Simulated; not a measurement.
# SbBa2O6Ca, a composed functional: a self-consistent calculation at fixed positions

Program: an electronic-structure code (development build), plane waves with its own PAW datasets. The cell is a known structure type with other elements put in, at an estimated volume. It was generated, and needn't be a real material.

## Input

Lengths are in Å, energies in eV and positions fractional. Keys for the starting density, mixing and convergence are left out.

```yaml
crystal:
  lattice:
    - [0.0, 6.154108, 0.0]
    - [6.154108, 0.0, 0.0]
    - [3.077054, 3.077054, -4.370741]
  atoms:
    - { symbol: Sb, position: [0.0, 0.0, 0.0] }
    - { symbol: Ba, position: [0.75, 0.25, 0.5] }
    - { symbol: Ba, position: [0.25, 0.75, 0.5] }
    - { symbol: O, position: [0.257, 0.212, 0.0] }
    - { symbol: O, position: [0.212, 0.743, 0.0] }
    - { symbol: O, position: [0.743, 0.788, 0.0] }
    - { symbol: O, position: [0.788, 0.257, 0.0] }
    - { symbol: O, position: [0.231, 0.231, 0.538] }
    - { symbol: O, position: [0.769, 0.769, 0.462] }
    - { symbol: Ca, position: [0.5, 0.5, 0.0] }
kpoints:
  mp_grid: { grid: [4, 4, 4], shift: [0.0, 0.0, 0.0] }
magnetization:
  spin_polarized: false
scf:
  occupations: { method: fermi_dirac }
  lower_state_search: "off"
hamiltonian:
  pseudopotentials: { kind: paw }
  xc: { exchange: { rpbe: 0.19, rpw86: 0.81 }, correlation: lyp }
basis:
  ecutwfc: 420
```

## Result

- Free energy: -23788.5678 eV per cell, -2378.8568 eV per atom (its zero depends on the PAW datasets)
- Energy extrapolated to zero smearing: -23788.4606 eV per cell
- Valence electrons: 81
- k-points at the start of the run: 14
- Spin: not polarised

Electrons near each atom are the smooth valence density's integral over a sphere (radii in Å: Sb 1.40, Ba 1.40, O 0.95, Ca 1.40). The spheres may overlap, only waves up to 11 Å⁻¹ are summed, and the values aren't ionic charges.

| Atom | Electrons |
|---|---|
| Sb 1 | 13.62 |
| Ba 2 | 7.31 |
| Ba 3 | 7.31 |
| O 4 | 5.64 |
| O 5 | 5.64 |
| O 6 | 5.64 |
| O 7 | 5.64 |
| O 8 | 5.65 |
| O 9 | 5.65 |
| Ca 10 | 8.65 |

Long-wave Fourier components of the smooth valence density, as its integral over the cell times exp(-iG·r), in electrons:

| h k l | d, Å | Re | Im |
|---|---|---|---|
| 0 1 0 | 5.032 | 7.46 | 0.00 |
| 0 1 1 | 5.032 | 7.46 | 0.00 |
| 1 0 0 | 5.032 | 7.46 | 0.00 |
| 1 0 1 | 5.032 | 7.46 | 0.00 |
| 0 0 1 | 4.371 | 18.0 | 0.00 |
| 1 1 1 | 4.352 | 17.4 | 0.00 |
| 1 -1 0 | 4.352 | 17.4 | 0.00 |
| 1 1 0 | 3.084 | 12.6 | 0.00 |
| 1 1 2 | 3.084 | 12.6 | 0.00 |
| 1 -1 1 | 3.084 | 12.6 | 0.00 |
| 1 -1 -1 | 3.084 | 12.6 | 0.00 |
| 0 2 1 | 3.077 | 13.6 | 0.00 |
| 2 0 1 | 3.077 | 13.6 | 0.00 |
| 0 1 2 | 2.634 | 1.48 | 0.00 |

This state isn't known to be the ground state.
